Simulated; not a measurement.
# Ho2Si4Co2, PBE: a self-consistent calculation at fixed positions

Program: an electronic-structure code (development build), plane waves with its own PAW datasets. The cell is strained, with displaced atoms. It was generated, and needn't be a real material.

## Input

Lengths are in Å, energies in eV and positions fractional. Keys for the starting density, mixing and convergence are left out.

```yaml
crystal:
  lattice:
    - [3.887554, -0.142676, 0.094401]
    - [2.235008, -8.009397, 0.332277]
    - [-0.093489, 0.138311, -4.022293]
  atoms:
    - { symbol: Ho, position: [0.096297, 0.792493, 0.694615] }
    - { symbol: Ho, position: [0.875623, 0.213675, 0.228688] }
    - { symbol: Si, position: [0.221251, 0.497563, 0.224565] }
    - { symbol: Si, position: [0.768727, 0.512636, 0.758324] }
    - { symbol: Si, position: [0.41101, 0.077726, 0.701329] }
    - { symbol: Si, position: [0.498427, 0.915579, 0.218872] }
    - { symbol: Co, position: [0.717037, 0.637396, 0.280698] }
    - { symbol: Co, position: [0.323921, 0.354833, 0.753099] }
kpoints:
  mp_grid: { grid: [5, 3, 5], shift: [0.0, 0.0, 0.0] }
magnetization:
  spin_polarized: true
scf:
  occupations: { method: fermi_dirac }
hamiltonian:
  pseudopotentials: { kind: paw }
  xc: pbe
basis:
  ecutwfc: 420
```

## Result

- Free energy: -35438.3550 eV per cell, -4429.7944 eV per atom (its zero depends on the PAW datasets)
- Energy extrapolated to zero smearing: -35438.2201 eV per cell
- Valence electrons: 92
- k-points at the start of the run: 38
- Spin: collinear
- Total spin moment of the cell: about 7.5 μB

Electrons near each atom are the smooth valence density's integral over a sphere (radii in Å: Ho 1.40, Si 1.40, Co 1.39). The spheres may overlap, only waves up to 11 Å⁻¹ are summed, and the values aren't ionic charges. The spin moments are the program's own, from other spheres that don't overlap.

| Atom | Electrons | Spin moment, μB |
|---|---|---|
| Ho 1 | 19.01 | 3.71 |
| Ho 2 | 18.99 | 3.68 |
| Si 3 | 4.30 | 0.00 |
| Si 4 | 3.95 | 0.00 |
| Si 5 | 3.74 | -0.01 |
| Si 6 | 3.70 | -0.01 |
| Co 7 | 17.62 | 0.05 |
| Co 8 | 17.39 | 0.04 |

Long-wave Fourier components of the smooth valence density, as its integral over the cell times exp(-iG·r), in electrons:

| h k l | d, Å | Re | Im |
|---|---|---|---|
| 0 1 0 | 7.909 | -11.8 | -0.35 |
| 0 0 1 | 4.012 | -5.61 | -0.61 |
| 0 2 0 | 3.954 | -27.8 | 0.63 |
| 1 1 0 | 3.829 | 6.25 | 2.17 |
| 1 0 0 | 3.705 | 11.8 | 2.32 |
| 0 1 -1 | 3.680 | 5.84 | -9.58 |
| 0 1 1 | 3.484 | -5.39 | -7.95 |
| 1 2 0 | 3.235 | 14.3 | -3.30 |
| 1 -1 0 | 3.023 | 10.3 | -5.39 |
| 0 2 -1 | 2.917 | 37.2 | 0.15 |
| 1 1 -1 | 2.856 | 33.5 | -2.02 |
| 1 0 -1 | 2.758 | -38.7 | 3.20 |
| 0 2 1 | 2.725 | -30.7 | -0.14 |
| 1 1 1 | 2.691 | -33.3 | -1.10 |

This state isn't known to be the ground state. An open f shell has many self-consistent states, and a run often ends in a higher one.
